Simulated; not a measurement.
# CH4, r2SCAN: a self-consistent calculation at fixed positions

Program: an electronic-structure code (development build), plane waves with its own PAW datasets. The system is an isolated atom, molecule or cluster in a periodic box.

## Input

Lengths are in Å, energies in eV and positions fractional. Keys for the starting density, mixing and convergence are left out.

```yaml
crystal:
  lattice:
    - [10.246659, 0.0, 0.0]
    - [0.0, 10.362848, 0.0]
    - [0.0, 0.0, 10.386418]
  atoms:
    - { symbol: C, position: [0.496100737, 0.477912616, 0.493909831] }
    - { symbol: H, position: [0.435763798, 0.475763706, 0.580177623] }
    - { symbol: H, position: [0.513768577, 0.579222764, 0.467974207] }
    - { symbol: H, position: [0.574451471, 0.420777236, 0.497538526] }
    - { symbol: H, position: [0.425548529, 0.441982467, 0.419822377] }
kpoints:
  mp_grid: { grid: [1, 1, 1], shift: [0.0, 0.0, 0.0] }
magnetization:
  spin_polarized: false
scf:
  occupations: { method: fermi_dirac }
  lower_state_search: "off"
hamiltonian:
  pseudopotentials: { kind: paw }
  xc: r2scan
basis:
  ecutwfc: 500
```

## Result

- Free energy: -316.4603 eV per cell, -63.2921 eV per atom (its zero depends on the PAW datasets)
- Energy extrapolated to zero smearing: -316.4603 eV per cell
- Valence electrons: 8
- k-points at the start of the run: 1
- Spin: not polarised

Electrons near each atom are the smooth valence density's integral over a sphere (radii in Å: C 1.06, H 0.66). The spheres may overlap, only waves up to 11 Å⁻¹ are summed, and the values aren't ionic charges.

| Atom | Electrons |
|---|---|
| C 1 | 4.67 |
| H 2 | 0.88 |
| H 3 | 0.86 |
| H 4 | 1.00 |
| H 5 | 0.84 |

Long-wave Fourier components of the smooth valence density, as its integral over the cell times exp(-iG·r), in electrons:

| h k l | d, Å | Re | Im |
|---|---|---|---|
| 0 0 1 | 10.386 | -7.43 | -0.35 |
| 0 1 0 | 10.363 | -7.35 | -1.02 |
| 1 0 0 | 10.247 | -7.40 | -0.38 |
| 0 1 1 | 7.336 | 6.79 | 1.22 |
| 0 1 -1 | 7.336 | 6.86 | 0.64 |
| 1 0 1 | 7.294 | 6.87 | 0.61 |
| 1 0 -1 | 7.294 | 6.89 | -0.04 |
| 1 1 0 | 7.286 | 6.75 | 1.28 |
| 1 -1 0 | 7.286 | 6.87 | -0.51 |
| 1 1 1 | 5.965 | -6.26 | -1.34 |
| 1 1 -1 | 5.965 | -6.32 | -0.89 |
| 1 -1 1 | 5.965 | -6.39 | 0.21 |
| 1 -1 -1 | 5.965 | -6.35 | 0.83 |
| 0 0 2 | 5.193 | 5.95 | 0.61 |

This state isn't known to be the ground state.
